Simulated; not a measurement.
# CuO3Ca2, LC-ωPBE: a self-consistent calculation at fixed positions

Program: an electronic-structure code (development build), plane waves with its own PAW datasets. The cell is a known structure type with other elements put in, at an estimated volume. It was generated, and needn't be a real material.

## Input

Lengths are in Å, energies in eV and positions fractional. Keys for the starting density, mixing and convergence are left out.

```yaml
crystal:
  lattice:
    - [2.404133, 2.267014, 0.0]
    - [2.404133, -2.267014, 0.0]
    - [1.527228, 0.0, -10.677424]
  atoms:
    - { symbol: Cu, position: [0.702, 0.702, 0.495], spin: 1.0 }
    - { symbol: O, position: [0.183, 0.183, 0.503] }
    - { symbol: O, position: [0.837, 0.837, 0.323] }
    - { symbol: Ca, position: [0.312, 0.312, 0.273] }
    - { symbol: Ca, position: [0.182, 0.182, 0.719] }
    - { symbol: O, position: [0.718, 0.718, 0.662] }
kpoints:
  mp_grid: { grid: [6, 6, 2], shift: [0, 0, 0] }
magnetization:
  spin_polarized: true
scf:
  occupations: { method: fermi_dirac }
hamiltonian:
  pseudopotentials: { kind: paw }
  xc: lc_wpbe
basis:
  ecutwfc: 420
```

## Result

- Free energy: -11969.6760 eV per cell, -1994.9460 eV per atom (its zero depends on the PAW datasets)
- Energy extrapolated to zero smearing: -11969.6760 eV per cell
- Valence electrons: 57
- k-points at the start of the run: 26
- Spin: collinear
- Total spin moment of the cell: about 1.3 μB

Electrons near each atom are the smooth valence density's integral over a sphere (radii in Å: Cu 1.40, O 0.95, Ca 1.40). The spheres may overlap, only waves up to 11 Å⁻¹ are summed, and the values aren't ionic charges. The spin moments are the program's own, from other spheres that don't overlap.

| Atom | Electrons | Spin moment, μB |
|---|---|---|
| Cu 1 | 18.91 | 0.73 |
| O 2 | 5.55 | 0.46 |
| O 3 | 5.72 | 0.04 |
| Ca 4 | 8.53 | 0.00 |
| Ca 5 | 8.54 | 0.00 |
| O 6 | 5.73 | 0.06 |

Long-wave Fourier components of the smooth valence density, as its integral over the cell times exp(-iG·r), in electrons:

| h k l | d, Å | Re | Im |
|---|---|---|---|
| 0 0 1 | 10.677 | -33.5 | -0.82 |
| 0 0 2 | 5.339 | 1.84 | -0.47 |
| 0 0 3 | 3.559 | -3.77 | 0.75 |
| 0 1 0 | 3.283 | -0.72 | 7.82 |
| 1 0 0 | 3.283 | -0.70 | 7.77 |
| 0 1 1 | 3.228 | 1.80 | -10.5 |
| 1 0 1 | 3.228 | 1.78 | -10.5 |
| 0 1 -1 | 3.055 | 1.65 | -13.6 |
| 1 0 -1 | 3.055 | 1.63 | -13.5 |
| 0 1 2 | 2.927 | -4.11 | 15.5 |
| 1 0 2 | 2.927 | -4.09 | 15.4 |
| 0 1 -2 | 2.682 | -2.90 | 13.2 |
| 1 0 -2 | 2.682 | -2.88 | 13.1 |
| 0 0 4 | 2.669 | 22.3 | 1.57 |

This state isn't known to be the ground state.
